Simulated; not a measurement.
# K2Cl2O6, r2SCAN: a self-consistent calculation at fixed positions

Program: an electronic-structure code (development build), plane waves with its own PAW datasets. The cell matches entry 2106873 of the Crystallography Open Database, at 1.014 times its volume per atom.

## Input

Lengths are in Å, energies in eV and positions fractional. Keys for the starting density, mixing and convergence are left out.

```yaml
crystal:
  lattice:
    - [4.65112534, 0.0, 0.0]
    - [0.0, 5.59340516, 0.0]
    - [-2.44557777, 0.0, 6.64331382]
  atoms:
    - { symbol: K, position: [0.3555, 0.25, 0.7086] }
    - { symbol: K, position: [0.6445, 0.75, 0.2914] }
    - { symbol: Cl, position: [0.121, 0.25, 0.1745] }
    - { symbol: Cl, position: [0.879, 0.75, 0.8255] }
    - { symbol: O, position: [0.4009, 0.25, 0.1165] }
    - { symbol: O, position: [0.5991, 0.75, 0.8835] }
    - { symbol: O, position: [0.1456, 0.4639, 0.3057] }
    - { symbol: O, position: [0.8544, 0.9639, 0.6943] }
    - { symbol: O, position: [0.8544, 0.5361, 0.6943] }
    - { symbol: O, position: [0.1456, 0.0361, 0.3057] }
kpoints:
  mp_grid: { grid: [4, 3, 3], shift: [0.0, 0.5, 0.0] }
magnetization:
  spin_polarized: false
scf:
  occupations: { method: methfessel_paxton, width: 0.0186 }
  lower_state_search: "off"
hamiltonian:
  pseudopotentials: { kind: paw }
  xc: r2scan
basis:
  ecutwfc: 500
```

## Result

- Free energy: -8655.9616 eV per cell, -865.5962 eV per atom (its zero depends on the PAW datasets)
- Energy extrapolated to zero smearing: -8655.9616 eV per cell
- Valence electrons: 68
- k-points at the start of the run: 14
- Spin: not polarised

Electrons near each atom are the smooth valence density's integral over a sphere (radii in Å: K 1.40, Cl 1.28, O 0.95). The spheres may overlap, only waves up to 11 Å⁻¹ are summed, and the values aren't ionic charges.

| Atom | Electrons |
|---|---|
| K 1 | 7.83 |
| K 2 | 7.83 |
| Cl 3 | 8.96 |
| Cl 4 | 8.96 |
| O 5 | 5.89 |
| O 6 | 5.89 |
| O 7 | 5.90 |
| O 8 | 5.90 |
| O 9 | 5.90 |
| O 10 | 5.90 |

Long-wave Fourier components of the smooth valence density, as its integral over the cell times exp(-iG·r), in electrons:

| h k l | d, Å | Re | Im |
|---|---|---|---|
| 0 0 1 | 6.643 | 2.01 | 0.00 |
| 1 0 -1 | 4.414 | 9.84 | 0.00 |
| 1 0 0 | 4.365 | 2.98 | 0.00 |
| 0 1 1 | 4.279 | -6.91 | 0.00 |
| 0 1 -1 | 4.279 | 6.91 | 0.00 |
| 1 1 -1 | 3.465 | 5.80 | 0.00 |
| 1 -1 -1 | 3.465 | -5.80 | 0.00 |
| 1 1 0 | 3.441 | -22.9 | 0.00 |
| 1 -1 0 | 3.441 | 22.9 | 0.00 |
| 0 0 2 | 3.322 | -27.0 | 0.00 |
| 1 0 -2 | 3.236 | -2.72 | 0.00 |
| 1 0 1 | 3.179 | -18.6 | 0.00 |
| 0 1 2 | 2.856 | -15.6 | 0.00 |
| 0 1 -2 | 2.856 | 15.6 | 0.00 |

This state isn't known to be the ground state.
